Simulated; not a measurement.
# Ni4Sb4Ho4, PBE: a self-consistent calculation at fixed positions

Program: an electronic-structure code (development build), plane waves with its own PAW datasets. The cell is strained, with displaced atoms. It was generated, and needn't be a real material.

## Input

Lengths are in Å, energies in eV and positions fractional. Keys for the starting density, mixing and convergence are left out.

```yaml
crystal:
  lattice:
    - [-6.439809, 0.07189, 0.041504]
    - [-0.041504, 0.005692, 6.427082]
    - [3.127262, 6.3421, 3.198481]
  atoms:
    - { symbol: Ni, position: [0.851899, 0.099053, 0.256699] }
    - { symbol: Ni, position: [0.35734, 0.643623, 0.208584] }
    - { symbol: Ni, position: [0.662138, 0.863134, 0.759707] }
    - { symbol: Ni, position: [0.09822, 0.341687, 0.776441] }
    - { symbol: Sb, position: [0.033443, 0.969901, 0.005325] }
    - { symbol: Sb, position: [0.499962, 0.489399, 0.994357] }
    - { symbol: Sb, position: [0.72015, 0.741373, 0.465903] }
    - { symbol: Sb, position: [0.230432, 0.296373, 0.476078] }
    - { symbol: Ho, position: [0.763017, 0.243326, 0.512744] }
    - { symbol: Ho, position: [0.236026, 0.708656, 0.514565] }
    - { symbol: Ho, position: [0.051619, 0.472268, 0.059638] }
    - { symbol: Ho, position: [0.484907, 0.055151, 0.957596] }
kpoints:
  mp_grid: { grid: [3, 3, 3], shift: [0.0, 0.5, 0.0] }
magnetization:
  spin_polarized: false
scf:
  occupations: { method: fermi_dirac }
  lower_state_search: "off"
hamiltonian:
  pseudopotentials: { kind: paw }
  xc: pbe
basis:
  ecutwfc: 420
```

## Result

- Free energy: -94571.0318 eV per cell, -7880.9193 eV per atom (its zero depends on the PAW datasets)
- Energy extrapolated to zero smearing: -94569.5933 eV per cell
- Valence electrons: 216
- k-points at the start of the run: 14
- Spin: not polarised

Electrons near each atom are the smooth valence density's integral over a sphere (radii in Å: Ni 1.38, Sb 1.40, Ho 1.40). The spheres may overlap, only waves up to 11 Å⁻¹ are summed, and the values aren't ionic charges.

| Atom | Electrons |
|---|---|
| Ni 1 | 17.62 |
| Ni 2 | 17.95 |
| Ni 3 | 17.51 |
| Ni 4 | 17.80 |
| Sb 5 | 13.33 |
| Sb 6 | 13.23 |
| Sb 7 | 13.20 |
| Sb 8 | 13.35 |
| Ho 9 | 19.07 |
| Ho 10 | 19.02 |
| Ho 11 | 19.19 |
| Ho 12 | 19.10 |

Long-wave Fourier components of the smooth valence density, as its integral over the cell times exp(-iG·r), in electrons:

| h k l | d, Å | Re | Im |
|---|---|---|---|
| 0 0 1 | 6.374 | 6.06 | -3.13 |
| 1 0 0 | 5.799 | 5.53 | -5.46 |
| 0 1 1 | 5.742 | 9.17 | 4.02 |
| 0 1 0 | 5.735 | -4.30 | -5.88 |
| 1 0 -1 | 5.696 | -0.73 | -7.44 |
| 1 1 0 | 4.578 | 0.68 | 13.0 |
| 1 -1 -1 | 4.519 | -0.69 | -12.2 |
| 1 1 1 | 3.749 | -10.8 | -47.8 |
| 1 -1 0 | 3.712 | -16.1 | 64.8 |
| 1 1 -1 | 3.689 | -24.1 | 50.4 |
| 1 -1 -2 | 3.662 | -22.4 | -67.6 |
| 1 0 1 | 3.584 | -8.70 | -17.2 |
| 0 1 2 | 3.547 | -2.17 | 13.0 |
| 0 1 -1 | 3.542 | -1.94 | -11.2 |

This state isn't known to be the ground state.
